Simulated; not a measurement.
# Hg2In2, r2SCAN: a self-consistent calculation at fixed positions

Program: an electronic-structure code (development build), plane waves with its own PAW datasets. The cell is strained, with displaced atoms. It was generated, and needn't be a real material.

## Input

Lengths are in Å, energies in eV and positions fractional. Keys for the starting density, mixing and convergence are left out.

```yaml
crystal:
  lattice:
    - [5.367065, 2.997654, 0.034721]
    - [-1.840232, 3.086353, 0.019024]
    - [0.035165, -2.010507, 4.256631]
  atoms:
    - { symbol: Hg, position: [0.939414, 0.953232, 0.952118] }
    - { symbol: Hg, position: [0.495543, 0.43904, 0.046645] }
    - { symbol: In, position: [0.249815, 0.683781, 0.508895] }
    - { symbol: In, position: [0.736814, 0.203659, 0.465772] }
kpoints:
  mp_grid: { grid: [3, 5, 4], shift: [0.5, 0.5, 0.0] }
magnetization:
  spin_polarized: false
scf:
  occupations: { method: fermi_dirac }
  lower_state_search: "off"
hamiltonian:
  pseudopotentials: { kind: paw }
  xc: r2scan
basis:
  ecutwfc: 500
```

## Result

- Free energy: -38878.9922 eV per cell, -9719.7481 eV per atom (its zero depends on the PAW datasets)
- Energy extrapolated to zero smearing: -38878.9749 eV per cell
- Valence electrons: 66
- k-points at the start of the run: 31
- Spin: not polarised

Electrons near each atom are the smooth valence density's integral over a sphere (radii in Å: Hg 1.40, In 1.40). The spheres may overlap, only waves up to 11 Å⁻¹ are summed, and the values aren't ionic charges.

| Atom | Electrons |
|---|---|
| Hg 1 | 18.68 |
| Hg 2 | 18.73 |
| In 3 | 11.39 |
| In 4 | 11.56 |

Long-wave Fourier components of the smooth valence density, as the integral over the cell of the density times exp(-iG·r), in electrons:

| h k l | d, Å | Re | Im |
|---|---|---|---|
| 1 0 0 | 5.991 | -2.14 | 5.99 |
| 0 0 1 | 4.271 | 10.9 | -1.40 |
| 1 0 -1 | 3.914 | -1.01 | -3.49 |
| 0 1 0 | 3.324 | -0.55 | -1.50 |
| 0 1 -1 | 3.298 | 6.05 | -7.65 |
| 1 0 1 | 3.162 | 0.30 | 12.0 |
| 1 -1 0 | 3.052 | 10.1 | 1.36 |
| 2 0 0 | 2.996 | 6.57 | 8.08 |
| 1 1 -1 | 2.969 | 6.96 | 7.99 |
| 1 -1 1 | 2.816 | 33.8 | -5.84 |
| 1 1 0 | 2.780 | 32.8 | 17.4 |
| 2 0 -1 | 2.758 | 35.2 | 9.20 |
| 2 -1 0 | 2.358 | 1.10 | 7.11 |
| 2 1 -1 | 2.290 | -1.37 | -0.31 |

This state isn't known to be the ground state.
